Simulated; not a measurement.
# Ge2Hf2S2Zn6Ti2, a composed functional: a self-consistent calculation at fixed positions

Program: an electronic-structure code (development build), plane waves with its own PAW datasets. The cell is a stack of two films. It was generated, and needn't be a real material.

## Input

Lengths are in Å, energies in eV and positions fractional. Keys for the starting density, mixing and convergence are left out.

```yaml
crystal:
  lattice:
    - [3.8037, -0.002368, -0.031304]
    - [0.002368, -3.727456, 0.05074]
    - [-0.138659, -0.22475, 15.991068]
  atoms:
    - { symbol: Ge, position: [0.485182, 0.905953, 0.219378] }
    - { symbol: Ge, position: [0.972068, 0.368809, 0.230423] }
    - { symbol: Hf, position: [0.975675, 0.941072, 0.34302] }
    - { symbol: Hf, position: [0.492573, 0.398013, 0.101385] }
    - { symbol: S, position: [0.972726, 0.889568, 0.042492] }
    - { symbol: S, position: [0.462603, 0.328935, 0.380865] }
    - { symbol: Zn, position: [0.474033, 0.536768, 0.536343] }
    - { symbol: Zn, position: [0.488682, 0.514159, 0.799588] }
    - { symbol: Zn, position: [0.510128, 0.011472, 0.665323] }
    - { symbol: Zn, position: [0.478368, 0.999201, 0.910733] }
    - { symbol: Zn, position: [0.994074, 0.533119, 0.670323] }
    - { symbol: Zn, position: [0.95235, 0.494074, 0.914057] }
    - { symbol: Ti, position: [0.003603, 0.037449, 0.531585], spin: -0.49 }
    - { symbol: Ti, position: [0.943294, 0.974016, 0.799819], spin: -0.49 }
kpoints:
  mp_grid: { grid: [5, 5, 2], shift: [0.0, 0.5, 0.0] }
magnetization:
  spin_polarized: true
scf:
  occupations: { method: fermi_dirac, width: 0.0114 }
  lower_state_search: "off"
hamiltonian:
  pseudopotentials: { kind: paw }
  xc: { exchange: pbe, correlation: none }
basis:
  ecutwfc: 420
```

## Result

- Free energy: -66104.7084 eV per cell, -4721.7649 eV per atom (its zero depends on the PAW datasets)
- Valence electrons: 188
- Spin: collinear
- Total spin moment of the cell: about -1.4 μB

Electrons near each atom are the smooth valence density's integral over a sphere (radii in Å: Ge 1.40, Hf 1.40, S 1.32, Zn 1.40, Ti 1.40). The spheres may overlap, only waves up to 11 Å⁻¹ are summed, and the values aren't ionic charges. The spin moments are the program's own, from other spheres that don't overlap.

| Atom | Electrons | Spin moment, μB |
|---|---|---|
| Ge 1 | 13.42 | 0.00 |
| Ge 2 | 13.49 | 0.00 |
| Hf 3 | 24.30 | -0.05 |
| Hf 4 | 23.97 | -0.02 |
| S 5 | 5.38 | 0.00 |
| S 6 | 5.53 | 0.01 |
| Zn 7 | 11.44 | -0.03 |
| Zn 8 | 11.65 | 0.00 |
| Zn 9 | 11.44 | 0.00 |
| Zn 10 | 11.51 | 0.00 |
| Zn 11 | 11.42 | 0.00 |
| Zn 12 | 11.52 | 0.00 |
| Ti 13 | 10.79 | -0.71 |
| Ti 14 | 11.10 | -0.06 |

Long-wave Fourier components of the smooth valence density, as its integral over the cell times exp(-iG·r), in electrons:

| h k l | d, Å | Re | Im |
|---|---|---|---|
| 0 0 1 | 15.985 | 4.79 | -8.85 |
| 0 0 2 | 7.992 | -21.6 | -1.86 |
| 0 0 3 | 5.328 | -4.25 | 10.3 |
| 0 0 4 | 3.996 | -17.6 | -14.8 |
| 1 0 0 | 3.803 | -2.67 | 5.88 |
| 0 1 0 | 3.726 | 3.70 | -4.00 |
| 1 0 -1 | 3.714 | -20.0 | 7.12 |
| 1 0 1 | 3.686 | -21.8 | -2.97 |
| 0 1 1 | 3.651 | -25.5 | -17.3 |
| 0 1 -1 | 3.607 | -10.1 | -0.82 |
| 1 0 -2 | 3.457 | -5.51 | -36.6 |
| 0 1 2 | 3.414 | -22.8 | 21.6 |
| 1 0 2 | 3.412 | -15.1 | 26.7 |
| 0 1 -2 | 3.342 | 2.35 | -30.7 |

This state isn't known to be the ground state.
